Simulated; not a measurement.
# YSn2Au2, PBE: a self-consistent calculation at fixed positions

Program: an electronic-structure code (development build), plane waves with its own PAW datasets. The cell is a known structure type with other elements put in, at an estimated volume. It was generated, and needn't be a real material.

## Input

Lengths are in Å, energies in eV and positions fractional. Keys for the starting density, mixing and convergence are left out.

```yaml
crystal:
  lattice:
    - [0.0, 4.551487, 0.0]
    - [4.551487, 0.0, 0.0]
    - [2.275743, 2.275743, -5.367726]
  atoms:
    - { symbol: "Y", position: [0.0, 0.0, 0.0] }
    - { symbol: Sn, position: [0.375, 0.375, 0.25] }
    - { symbol: Sn, position: [0.625, 0.625, 0.75] }
    - { symbol: Au, position: [0.75, 0.25, 0.5] }
    - { symbol: Au, position: [0.25, 0.75, 0.5] }
kpoints:
  mp_grid: { grid: [4, 4, 4], shift: [0.0, 0.0, 0.0] }
magnetization:
  spin_polarized: false
scf:
  occupations: { method: fermi_dirac }
  lower_state_search: "off"
hamiltonian:
  pseudopotentials: { kind: paw }
  xc: pbe
basis:
  ecutwfc: 420
```

## Result

- Free energy: -42197.3825 eV per cell, -8439.4765 eV per atom (its zero depends on the PAW datasets)
- Energy extrapolated to zero smearing: -42197.3590 eV per cell
- Valence electrons: 77
- k-points at the start of the run: 13
- Spin: not polarised

Electrons near each atom are the smooth valence density's integral over a sphere (radii in Å: Y 1.40, Sn 1.40, Au 1.40). The spheres may overlap, only waves up to 11 Å⁻¹ are summed, and the values aren't ionic charges.

| Atom | Electrons |
|---|---|
| Y 1 | 8.72 |
| Sn 2 | 12.55 |
| Sn 3 | 12.55 |
| Au 4 | 18.04 |
| Au 5 | 18.04 |

Long-wave Fourier components of the smooth valence density, as its integral over the cell times exp(-iG·r), in electrons:

| h k l | d, Å | Re | Im |
|---|---|---|---|
| 0 0 1 | 5.368 | -24.0 | 0.00 |
| 0 1 1 | 4.190 | -7.49 | 0.00 |
| 1 0 1 | 4.190 | -7.49 | 0.00 |
| 0 1 0 | 4.190 | -7.49 | 0.00 |
| 1 0 0 | 4.190 | -7.49 | 0.00 |
| 1 1 1 | 3.218 | -2.04 | 0.00 |
| 1 -1 0 | 3.218 | -2.04 | 0.00 |
| 0 1 2 | 2.813 | 15.6 | 0.00 |
| 0 1 -1 | 2.813 | 15.6 | 0.00 |
| 1 0 2 | 2.813 | 15.6 | 0.00 |
| 1 0 -1 | 2.813 | 15.6 | 0.00 |
| 1 1 2 | 2.760 | 26.3 | 0.00 |
| 1 -1 1 | 2.760 | 26.3 | 0.00 |
| 1 -1 -1 | 2.760 | 26.3 | 0.00 |

This state isn't known to be the ground state.
